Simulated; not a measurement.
# CaCuO2, PBE0: a self-consistent calculation at fixed positions

Program: an electronic-structure code (development build), plane waves with its own PAW datasets. The cell matches entry 1525980 of the Crystallography Open Database, at 1.000 times its volume per atom.

## Input

Lengths are in Å, energies in eV and positions fractional. Keys for the starting density, mixing and convergence are left out.

```yaml
crystal:
  lattice:
    - [3.897613, 0.0, 0.0]
    - [0.0, 3.897613, 0.0]
    - [0.0, 0.0, 3.211505]
  atoms:
    - { symbol: Ca, position: [0.5, 0.5, 0.5] }
    - { symbol: Cu, position: [0.0, 0.0, 0.0] }
    - { symbol: O, position: [0.0, 0.5, 0.0] }
    - { symbol: O, position: [0.5, 0.0, 0.0] }
kpoints:
  mp_grid: { grid: [3, 3, 4], shift: [0, 0, 0] }
magnetization:
  spin_polarized: false
scf:
  occupations: { method: fermi_dirac }
hamiltonian:
  pseudopotentials: { kind: paw }
  xc: pbe0
basis:
  ecutwfc: 420
```

## Result

The hybrid ran on the mesh above. Its free energy and density were then corrected to a 5×5×6 mesh, by adding the change that a PBE run showed between the two meshes.

- Free energy: -9578.5621 eV per cell, -2394.6405 eV per atom (its zero depends on the PAW datasets)
- Valence electrons: 41
- k-points at the start of the run: 9
- Spin: not polarised

Electrons near each atom are the smooth valence density's integral over a sphere (radii in Å: Ca 1.40, Cu 1.40, O 0.95). The spheres may overlap, only waves up to 11 Å⁻¹ are summed, and the values aren't ionic charges.

| Atom | Electrons |
|---|---|
| Ca 1 | 8.57 |
| Cu 2 | 19.10 |
| O 3 | 5.71 |
| O 4 | 5.71 |

Long-wave Fourier components of the smooth valence density, as its integral over the cell times exp(-iG·r), in electrons:

| h k l | d, Å | Re | Im |
|---|---|---|---|
| 0 1 0 | 3.898 | 9.10 | 0.00 |
| 1 0 0 | 3.898 | 9.10 | 0.00 |
| 0 0 1 | 3.212 | 18.4 | 0.00 |
| 1 1 0 | 2.756 | 10.6 | 0.00 |
| 1 -1 0 | 2.756 | 10.6 | 0.00 |
| 0 1 1 | 2.478 | 17.8 | 0.00 |
| 0 1 -1 | 2.478 | 17.8 | 0.00 |
| 1 0 1 | 2.478 | 17.8 | 0.00 |
| 1 0 -1 | 2.478 | 17.8 | 0.00 |
| 1 1 1 | 2.091 | 1.61 | 0.00 |
| 1 1 -1 | 2.091 | 1.61 | 0.00 |
| 1 -1 1 | 2.091 | 1.61 | 0.00 |
| 1 -1 -1 | 2.091 | 1.61 | 0.00 |
| 0 2 0 | 1.949 | 20.5 | 0.00 |

This state isn't known to be the ground state.
